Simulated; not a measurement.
# KF6IrRb2, a composed functional: a self-consistent calculation at fixed positions

Program: an electronic-structure code (development build), plane waves with its own PAW datasets. The cell is a known structure type with other elements put in, then strained and with its atoms displaced. It was generated, and needn't be a real material.

## Input

Lengths are in Å, energies in eV and positions fractional. Keys for the starting density, mixing and convergence are left out.

```yaml
crystal:
  lattice:
    - [-0.070366, 4.516788, 4.422496]
    - [4.416563, -0.032509, 4.384639]
    - [4.446757, 4.509125, -0.062703]
  atoms:
    - { symbol: K, position: [0.516884, 0.45893, 0.508633] }
    - { symbol: F, position: [0.784636, 0.233555, 0.206846] }
    - { symbol: F, position: [0.247647, 0.765946, 0.20291] }
    - { symbol: F, position: [0.20743, 0.814296, 0.752795] }
    - { symbol: F, position: [0.768237, 0.247207, 0.783035] }
    - { symbol: F, position: [0.167025, 0.255802, 0.785733] }
    - { symbol: F, position: [0.772956, 0.779859, 0.252646] }
    - { symbol: Ir, position: [0.017681, 0.017565, 0.003778] }
    - { symbol: Rb, position: [0.25085, 0.251964, 0.266139] }
    - { symbol: Rb, position: [0.721443, 0.785966, 0.752901] }
kpoints:
  mp_grid: { grid: [2, 2, 2], shift: [0, 0, 0] }
magnetization:
  spin_polarized: false
scf:
  occupations: { method: fermi_dirac, width: 0.0434 }
hamiltonian:
  pseudopotentials: { kind: paw }
  xc: { exchange: pbesol, correlation: pbesol, exx: { coeff: 0.235 } }
basis:
  ecutwfc: 420
```

## Result

The hybrid ran on the mesh above. Its free energy and density were then corrected to a 4×4×4 mesh, by adding the change that a PBEsol run showed between the two meshes.

- Free energy: -24642.2876 eV per cell, -2464.2288 eV per atom (its zero depends on the PAW datasets)
- Valence electrons: 86
- k-points at the start of the run: 8
- Spin: not polarised

Electrons near each atom are the smooth valence density's integral over a sphere (radii in Å: K 1.40, F 0.96, Ir 1.40, Rb 1.40). The spheres may overlap, only waves up to 11 Å⁻¹ are summed, and the values aren't ionic charges.

| Atom | Electrons |
|---|---|
| K 1 | 7.93 |
| F 2 | 6.81 |
| F 3 | 6.75 |
| F 4 | 6.73 |
| F 5 | 6.71 |
| F 6 | 6.92 |
| F 7 | 6.71 |
| Ir 8 | 16.77 |
| Rb 9 | 7.44 |
| Rb 10 | 7.44 |

Long-wave Fourier components of the smooth valence density, as its integral over the cell times exp(-iG·r), in electrons:

| h k l | d, Å | Re | Im |
|---|---|---|---|
| 1 0 0 | 5.214 | 13.6 | 0.04 |
| 0 0 1 | 5.202 | 12.6 | 0.28 |
| 0 1 0 | 5.154 | 13.2 | -3.99 |
| 1 1 1 | 5.105 | 15.9 | -4.19 |
| 1 0 1 | 4.529 | 20.3 | -0.31 |
| 0 1 1 | 4.466 | 20.6 | -0.86 |
| 1 1 0 | 4.434 | 20.7 | -5.07 |
| 1 -1 0 | 3.194 | 13.4 | 1.47 |
| 1 0 -1 | 3.183 | 15.3 | -2.99 |
| 0 1 -1 | 3.177 | 13.1 | -2.01 |
| 1 1 2 | 3.166 | 14.2 | -7.05 |
| 2 1 1 | 3.159 | 15.2 | -3.63 |
| 1 2 1 | 3.111 | 13.3 | -1.31 |
| 2 0 1 | 2.731 | 10.8 | 1.41 |

This state isn't known to be the ground state.
